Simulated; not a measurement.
# SLu, r2SCAN: a self-consistent calculation at fixed positions

Program: an electronic-structure code (development build), plane waves with its own PAW datasets. The cell matches entry 1537658 of the Crystallography Open Database, at 0.977 times its volume per atom.

## Input

Lengths are in Å, energies in eV and positions fractional. Keys for the starting density, mixing and convergence are left out.

```yaml
crystal:
  lattice:
    - [0.0, 2.65312753, 2.65312753]
    - [2.65312753, 0.0, 2.65312753]
    - [2.65312753, 2.65312753, 0.0]
  atoms:
    - { symbol: S, position: [0.5, 0.5, 0.5] }
    - { symbol: Lu, position: [0.0, 0.0, 0.0] }
kpoints:
  mp_grid: { grid: [6, 6, 6], shift: [0.0, 0.0, 0.0] }
magnetization:
  spin_polarized: false
scf:
  occupations: { method: fermi_dirac }
  lower_state_search: "off"
hamiltonian:
  pseudopotentials: { kind: paw }
  xc: r2scan
basis:
  ecutwfc: 500
```

## Result

- Free energy: -15653.6946 eV per cell, -7826.8473 eV per atom (its zero depends on the PAW datasets)
- Energy extrapolated to zero smearing: -15653.6875 eV per cell
- Valence electrons: 31
- k-points at the start of the run: 16
- Spin: not polarised

Electrons near each atom are the smooth valence density's integral over a sphere (radii in Å: S 1.32, Lu 1.40). The spheres may overlap, only waves up to 11 Å⁻¹ are summed, and the values aren't ionic charges.

| Atom | Electrons |
|---|---|
| S 1 | 5.67 |
| Lu 2 | 23.08 |

Long-wave Fourier components of the smooth valence density, as its integral over the cell times exp(-iG·r), in electrons:

| h k l | d, Å | Re | Im |
|---|---|---|---|
| 0 0 1 | 3.064 | 14.6 | 0.00 |
| 0 1 0 | 3.064 | 14.6 | 0.00 |
| 1 0 0 | 3.064 | 14.6 | 0.00 |
| 1 1 1 | 3.064 | 14.6 | 0.00 |
| 0 1 1 | 2.653 | 18.0 | 0.00 |
| 1 0 1 | 2.653 | 18.0 | 0.00 |
| 1 1 0 | 2.653 | 18.0 | 0.00 |
| 0 1 -1 | 1.876 | 12.3 | 0.00 |
| 1 0 -1 | 1.876 | 12.3 | 0.00 |
| 1 1 2 | 1.876 | 12.3 | 0.00 |
| 1 2 1 | 1.876 | 12.3 | 0.00 |
| 1 -1 0 | 1.876 | 12.3 | 0.00 |
| 2 1 1 | 1.876 | 12.3 | 0.00 |
| 0 1 2 | 1.600 | 9.45 | 0.00 |

This state isn't known to be the ground state.
